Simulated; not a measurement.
# Bi2Ba2Sb2NaO6, a composed functional: a self-consistent calculation at fixed positions

Program: an electronic-structure code (development build), plane waves with its own PAW datasets. The cell is a stack of two films. It was generated, and needn't be a real material.

## Input

Lengths are in Å, energies in eV and positions fractional. Keys for the starting density, mixing and convergence are left out.

```yaml
crystal:
  lattice:
    - [4.760831, -0.044309, 0.026878]
    - [-2.332695, -5.163962, -0.021303]
    - [0.060875, 0.016539, 11.119538]
  atoms:
    - { symbol: Bi, position: [0.241527, 0.605295, 0.300995] }
    - { symbol: Ba, position: [0.58228, 0.266984, 0.469491] }
    - { symbol: Ba, position: [0.91385, 0.958758, 0.131918] }
    - { symbol: Sb, position: [0.635756, 0.391763, 0.123982] }
    - { symbol: Sb, position: [0.867926, 0.840013, 0.482255] }
    - { symbol: Bi, position: [0.367623, 0.711224, 0.943636] }
    - { symbol: Na, position: [0.700959, 0.385466, 0.753969] }
    - { symbol: O, position: [0.086601, 0.371728, 0.660777] }
    - { symbol: O, position: [0.295388, 0.988613, 0.662423] }
    - { symbol: O, position: [0.702228, 0.7782, 0.660763] }
    - { symbol: O, position: [0.302725, 0.383735, 0.846644] }
    - { symbol: O, position: [0.09011, 0.770023, 0.852449] }
    - { symbol: O, position: [0.678574, 0.974703, 0.850854] }
kpoints:
  mp_grid: { grid: [4, 4, 2], shift: [0.5, 0.0, 0.5] }
magnetization:
  spin_polarized: false
scf:
  occupations: { method: cold, width: 0.2445 }
  lower_state_search: "off"
hamiltonian:
  pseudopotentials: { kind: paw }
  xc: { exchange: { slater: 0.56, rpbe: 0.44 }, correlation: lda }
basis:
  ecutwfc: 420
```

## Result

- Free energy: -54034.2241 eV per cell, -4156.4788 eV per atom (its zero depends on the PAW datasets)
- Energy extrapolated to zero smearing: -54034.2174 eV per cell
- Valence electrons: 125
- k-points at the start of the run: 16
- Spin: not polarised

Electrons near each atom are the smooth valence density's integral over a sphere (radii in Å: Bi 1.40, Ba 1.40, Sb 1.40, Na 1.40, O 0.95). The spheres may overlap, only waves up to 11 Å⁻¹ are summed, and the values aren't ionic charges.

| Atom | Electrons |
|---|---|
| Bi 1 | 12.90 |
| Ba 2 | 7.46 |
| Ba 3 | 7.50 |
| Sb 4 | 13.17 |
| Sb 5 | 13.12 |
| Bi 6 | 13.67 |
| Na 7 | 8.55 |
| O 8 | 5.24 |
| O 9 | 5.22 |
| O 10 | 5.32 |
| O 11 | 5.45 |
| O 12 | 5.63 |
| O 13 | 5.51 |

Long-wave Fourier components of the smooth valence density, as its integral over the cell times exp(-iG·r), in electrons:

| h k l | d, Å | Re | Im |
|---|---|---|---|
| 0 0 1 | 11.119 | 3.29 | 9.66 |
| 0 0 2 | 5.559 | -3.22 | 2.31 |
| 0 1 0 | 5.185 | -10.7 | 15.5 |
| 0 1 -1 | 4.705 | -8.33 | -6.47 |
| 0 1 1 | 4.694 | -7.54 | 7.48 |
| 1 0 0 | 4.357 | -6.86 | 5.41 |
| 1 -1 0 | 4.296 | 1.26 | -1.48 |
| 1 0 1 | 4.069 | -12.2 | -8.39 |
| 1 0 -1 | 4.044 | -11.7 | -4.90 |
| 1 -1 1 | 4.023 | -9.40 | 4.03 |
| 1 -1 -1 | 3.992 | -7.59 | 6.28 |
| 0 1 -2 | 3.798 | 28.5 | 12.0 |
| 0 1 2 | 3.786 | -2.84 | 7.78 |
| 0 0 3 | 3.706 | -12.3 | -3.77 |

This state isn't known to be the ground state.
